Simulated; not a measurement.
# Tl2HgGeSe4, PBEsol: a self-consistent calculation at fixed positions

Program: an electronic-structure code (development build), plane waves with its own PAW datasets. The cell is a slab in vacuum. It was generated, and needn't be a real material.

## Input

Lengths are in Å, energies in eV and positions fractional. Keys for the starting density, mixing and convergence are left out.

```yaml
crystal:
  lattice:
    - [6.49675, 0.0, 0.0]
    - [0.076483, -11.11697, 0.0]
    - [0.0, 0.0, 19.33738252]
  atoms:
    - { symbol: Tl, position: [0.345517, 0.688384, 0.51097406] }
    - { symbol: Tl, position: [0.346533, 0.199315, 0.51393785] }
    - { symbol: Hg, position: [0.974837, 0.44687, 0.44139364] }
    - { symbol: Ge, position: [0.965578, 0.938335, 0.44125724] }
    - { symbol: Se, position: [0.11871, 0.947763, 0.55874277] }
    - { symbol: Se, position: [0.845944, 0.629695, 0.52322727] }
    - { symbol: Se, position: [0.60055, 0.95356, 0.45788446] }
    - { symbol: Se, position: [0.839307, 0.265673, 0.52005542] }
kpoints:
  mp_grid: { grid: [3, 2, 1], shift: [0.5, 0.5, 0.0] }
magnetization:
  spin_polarized: false
scf:
  occupations: { method: fermi_dirac }
hamiltonian:
  pseudopotentials: { kind: paw }
  xc: pbesol
basis:
  ecutwfc: 420
```

## Result

- Free energy: -62205.7319 eV per cell, -7775.7165 eV per atom (its zero depends on the PAW datasets)
- Energy extrapolated to zero smearing: -62205.5636 eV per cell
- Valence electrons: 124
- k-points at the start of the run: 3
- Spin: not polarised

Electrons near each atom are the smooth valence density's integral over a sphere (radii in Å: Tl 1.40, Hg 1.40, Ge 1.40, Se 1.40). The spheres may overlap, only waves up to 11 Å⁻¹ are summed, and the values aren't ionic charges.

| Atom | Electrons |
|---|---|
| Tl 1 | 11.09 |
| Tl 2 | 11.09 |
| Hg 3 | 18.46 |
| Ge 4 | 12.62 |
| Se 5 | 14.79 |
| Se 6 | 14.70 |
| Se 7 | 14.82 |
| Se 8 | 14.70 |

Long-wave Fourier components of the smooth valence density, as its integral over the cell times exp(-iG·r), in electrons:

| h k l | d, Å | Re | Im |
|---|---|---|---|
| 0 0 1 | 19.337 | -118 | -4.16 |
| 0 1 0 | 11.117 | 11.1 | 3.87 |
| 0 0 2 | 9.669 | 102 | 7.05 |
| 0 1 1 | 9.638 | -10.4 | -1.82 |
| 0 1 -1 | 9.638 | -9.42 | -5.04 |
| 0 1 2 | 7.295 | 7.57 | -0.24 |
| 0 1 -2 | 7.295 | 6.04 | 4.70 |
| 1 0 0 | 6.497 | 32.5 | 10.8 |
| 0 0 3 | 6.446 | -78.6 | -7.81 |
| 1 0 1 | 6.158 | -23.9 | -13.0 |
| 1 0 -1 | 6.158 | -35.7 | -8.12 |
| 1 1 0 | 5.626 | -8.19 | -12.4 |
| 1 -1 0 | 5.592 | -16.0 | -7.42 |
| 0 1 3 | 5.576 | -3.02 | 1.55 |

This state isn't known to be the ground state.
